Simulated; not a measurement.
# P4Au4Pb2, a composed functional: a self-consistent calculation at fixed positions

Program: an electronic-structure code (development build), plane waves with its own PAW datasets. The cell is a crystal's, with a point defect. It was generated, and needn't be a real material.

## Input

Lengths are in Å, energies in eV and positions fractional. Keys for the starting density, mixing and convergence are left out.

```yaml
crystal:
  lattice:
    - [3.277014, 0.017395, -0.004245]
    - [1.607947, -5.619075, -0.045272]
    - [0.014714, -0.085136, -11.146264]
  atoms:
    - { symbol: P, position: [0.160343, 0.539471, 0.753393] }
    - { symbol: Au, position: [0.779132, 0.433839, 0.232453] }
    - { symbol: Au, position: [0.969117, 0.029566, 0.999049] }
    - { symbol: Au, position: [0.033084, 0.022086, 0.514234] }
    - { symbol: Pb, position: [0.507797, 0.05092, 0.753895] }
    - { symbol: Pb, position: [0.480164, 0.90188, 0.273646] }
    - { symbol: P, position: [0.143604, 0.565825, 0.924633] }
    - { symbol: P, position: [0.746779, 0.385873, 0.462023] }
    - { symbol: P, position: [0.780772, 0.397901, 0.054783] }
    - { symbol: Au, position: [0.190363, 0.588853, 0.554226] }
kpoints:
  mp_grid: { grid: [6, 3, 2], shift: [0.5, 0.0, 0.5] }
magnetization:
  spin_polarized: false
scf:
  occupations: { method: fermi_dirac }
  lower_state_search: "off"
hamiltonian:
  pseudopotentials: { kind: paw }
  xc: { exchange: r2scan, correlation: pbe }
total_charge: 2
basis:
  ecutwfc: 500
```

## Result

- Free energy: -79542.6591 eV per cell, -7954.2659 eV per atom (its zero depends on the PAW datasets)
- Energy extrapolated to zero smearing: -79542.6173 eV per cell
- Valence electrons: 122
- k-points at the start of the run: 18
- Spin: not polarised

Electrons near each atom are the smooth valence density's integral over a sphere (radii in Å: P 1.39, Au 1.40, Pb 1.40). The spheres may overlap, only waves up to 11 Å⁻¹ are summed, and the values aren't ionic charges.

| Atom | Electrons |
|---|---|
| P 1 | 4.99 |
| Au 2 | 18.14 |
| Au 3 | 17.85 |
| Au 4 | 18.05 |
| Pb 5 | 11.81 |
| Pb 6 | 11.82 |
| P 7 | 4.88 |
| P 8 | 5.26 |
| P 9 | 5.63 |
| Au 10 | 18.29 |

Long-wave Fourier components of the smooth valence density, as its integral over the cell times exp(-iG·r), in electrons:

| h k l | d, Å | Re | Im |
|---|---|---|---|
| 0 0 1 | 11.145 | -12.7 | -6.08 |
| 0 1 0 | 5.627 | 10.8 | -2.51 |
| 0 0 2 | 5.573 | 11.6 | -10.2 |
| 0 1 1 | 5.054 | 4.96 | 0.87 |
| 0 1 -1 | 4.992 | 8.98 | -18.4 |
| 0 1 2 | 3.990 | 13.3 | 10.8 |
| 0 1 -2 | 3.929 | 12.1 | -7.32 |
| 0 0 3 | 3.715 | -8.33 | 23.7 |
| 1 0 0 | 3.155 | 17.6 | 0.62 |
| 1 1 0 | 3.137 | 16.7 | -5.82 |
| 0 1 3 | 3.122 | 2.91 | -14.9 |
| 0 1 -3 | 3.079 | 20.3 | 15.1 |
| 1 0 -1 | 3.037 | -18.7 | 13.5 |
| 1 0 1 | 3.035 | 15.8 | 16.7 |

This state isn't known to be the ground state.
